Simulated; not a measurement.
# AgFeO2, PBE +U: a self-consistent calculation at fixed positions

Program: an electronic-structure code (development build), plane waves with its own PAW datasets. The cell is a crystal's, with a point defect. It was generated, and needn't be a real material.

## Input

Lengths are in Å, energies in eV and positions fractional. Keys for the starting density, mixing and convergence are left out.

```yaml
crystal:
  lattice:
    - [3.096329, 0.028721, 0.031537]
    - [-1.523291, 2.666624, 0.022366]
    - [-1.475571, 0.969081, 6.09319]
  atoms:
    - { symbol: Ag, position: [0.987726, 0.003955, 0.9943] }
    - { symbol: Fe, position: [0.097668, 0.854983, 0.349721] }
    - { symbol: O, position: [0.885301, 0.087576, 0.662816] }
    - { symbol: O, position: [0.488782, 0.528177, 0.492146] }
kpoints:
  mp_grid: { grid: [7, 7, 3], shift: [0.0, 0.0, 0.0] }
magnetization:
  spin_polarized: true
scf:
  occupations: { method: tetrahedron }
hamiltonian:
  pseudopotentials: { kind: paw }
  xc: pbe
  hubbard:
    projectors: all-electron-ortho-atomic
    sites: [{ species: Fe, l: d, u_eff: 3.01 }]
basis:
  ecutwfc: 420
```

## Result

- Free energy: -13196.6970 eV per cell, -3299.1743 eV per atom (its zero depends on the PAW datasets)
- Valence electrons: 47
- k-points at the start of the run: 74
- Spin: collinear
- Total spin moment of the cell: about 2.9 μB

Electrons near each atom are the smooth valence density's integral over a sphere (radii in Å: Ag 1.40, Fe 1.40, O 0.95). The spheres may overlap, only waves up to 11 Å⁻¹ are summed, and the values aren't ionic charges. The spin moments are the program's own, from other spheres that don't overlap.

| Atom | Electrons | Spin moment, μB |
|---|---|---|
| Ag 1 | 18.31 | 0.06 |
| Fe 2 | 15.98 | 3.12 |
| O 3 | 5.40 | -0.70 |
| O 4 | 5.59 | 0.00 |

Eigenvalues of the Hubbard occupation matrices (spin up; spin down):

- Fe 2 3d: 0.96 0.97 0.97 1.00 1.00; 0.07 0.08 0.24 0.25 0.73

Long-wave Fourier components of the smooth valence density, as its integral over the cell times exp(-iG·r), in electrons:

| h k l | d, Å | Re | Im |
|---|---|---|---|
| 0 0 1 | 6.093 | 0.07 | -6.58 |
| 0 0 2 | 3.047 | 11.5 | 8.07 |
| 1 0 0 | 2.685 | 19.1 | -2.86 |
| 0 1 0 | 2.641 | 17.2 | 6.65 |
| 1 -1 -1 | 2.631 | 18.2 | 3.56 |
| 0 1 1 | 2.592 | 18.1 | -6.39 |
| 1 0 -1 | 2.569 | 15.5 | 7.03 |
| 1 -1 0 | 2.556 | 16.3 | -4.55 |
| 1 0 1 | 2.359 | 1.15 | -0.55 |
| 1 -1 -2 | 2.296 | 0.83 | 2.81 |
| 0 1 -1 | 2.283 | 0.72 | -2.59 |
| 0 1 2 | 2.192 | -5.44 | 1.90 |
| 1 -1 1 | 2.154 | -4.56 | 4.33 |
| 1 0 -2 | 2.140 | -4.30 | -3.89 |

This state isn't known to be the ground state.
